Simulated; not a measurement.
# Tl2Pr2, PBE: a self-consistent calculation at fixed positions

Program: an electronic-structure code (development build), plane waves with its own PAW datasets. The cell is a crystal's, with a point defect. It was generated, and needn't be a real material.

## Input

Lengths are in Å, energies in eV and positions fractional. Keys for the starting density, mixing and convergence are left out.

```yaml
crystal:
  lattice:
    - [3.794093, 0.032192, -3.830999]
    - [-0.007052, 3.742094, -0.039244]
    - [3.762283, -0.046297, 3.799189]
  atoms:
    - { symbol: Tl, position: [0.97434, 0.515465, 0.50094] }
    - { symbol: Pr, position: [0.479062, 0.507534, 0.023169] }
    - { symbol: Pr, position: [0.987452, 0.039072, 0.010671] }
    - { symbol: Tl, position: [0.510332, 0.008177, 0.498172] }
kpoints:
  mp_grid: { grid: [4, 5, 4], shift: [0.0, 0.5, 0.0] }
magnetization:
  spin_polarized: true
scf:
  occupations: { method: fermi_dirac }
hamiltonian:
  pseudopotentials: { kind: paw }
  xc: pbe
basis:
  ecutwfc: 420
```

## Result

- Free energy: -36757.9043 eV per cell, -9189.4761 eV per atom (its zero depends on the PAW datasets)
- Energy extrapolated to zero smearing: -36757.6901 eV per cell
- Valence electrons: 52
- k-points at the start of the run: 42
- Spin: collinear
- Total spin moment of the cell: about 5.7 μB

Electrons near each atom are the smooth valence density's integral over a sphere (radii in Å: Tl 1.40, Pr 1.40). The spheres may overlap, only waves up to 11 Å⁻¹ are summed, and the values aren't ionic charges. The spin moments are the program's own, from other spheres that don't overlap.

| Atom | Electrons | Spin moment, μB |
|---|---|---|
| Tl 1 | 11.39 | 0.01 |
| Pr 2 | 10.60 | 2.42 |
| Pr 3 | 10.60 | 2.43 |
| Tl 4 | 11.40 | 0.01 |

Long-wave Fourier components of the smooth valence density, as its integral over the cell times exp(-iG·r), in electrons:

| h k l | d, Å | Re | Im |
|---|---|---|---|
| 1 0 0 | 5.391 | -0.06 | 1.85 |
| 0 0 1 | 5.346 | -1.64 | -2.12 |
| 1 0 -1 | 3.814 | 0.30 | -3.04 |
| 1 0 1 | 3.778 | 0.09 | -1.57 |
| 0 1 0 | 3.741 | -0.19 | -1.06 |
| 1 1 0 | 3.091 | -2.75 | -0.11 |
| 0 1 -1 | 3.091 | -0.08 | -1.82 |
| 1 -1 0 | 3.057 | -2.89 | 1.14 |
| 0 1 1 | 3.041 | -0.21 | -1.12 |
| 1 1 -1 | 2.699 | 21.5 | 0.27 |
| 2 0 0 | 2.696 | 21.1 | 3.12 |
| 0 0 2 | 2.673 | 21.1 | -1.94 |
| 1 -1 1 | 2.664 | 20.9 | 2.83 |
| 1 1 1 | 2.653 | 21.0 | -1.62 |

This state isn't known to be the ground state. An open f shell has many self-consistent states, and a run often ends in a higher one.
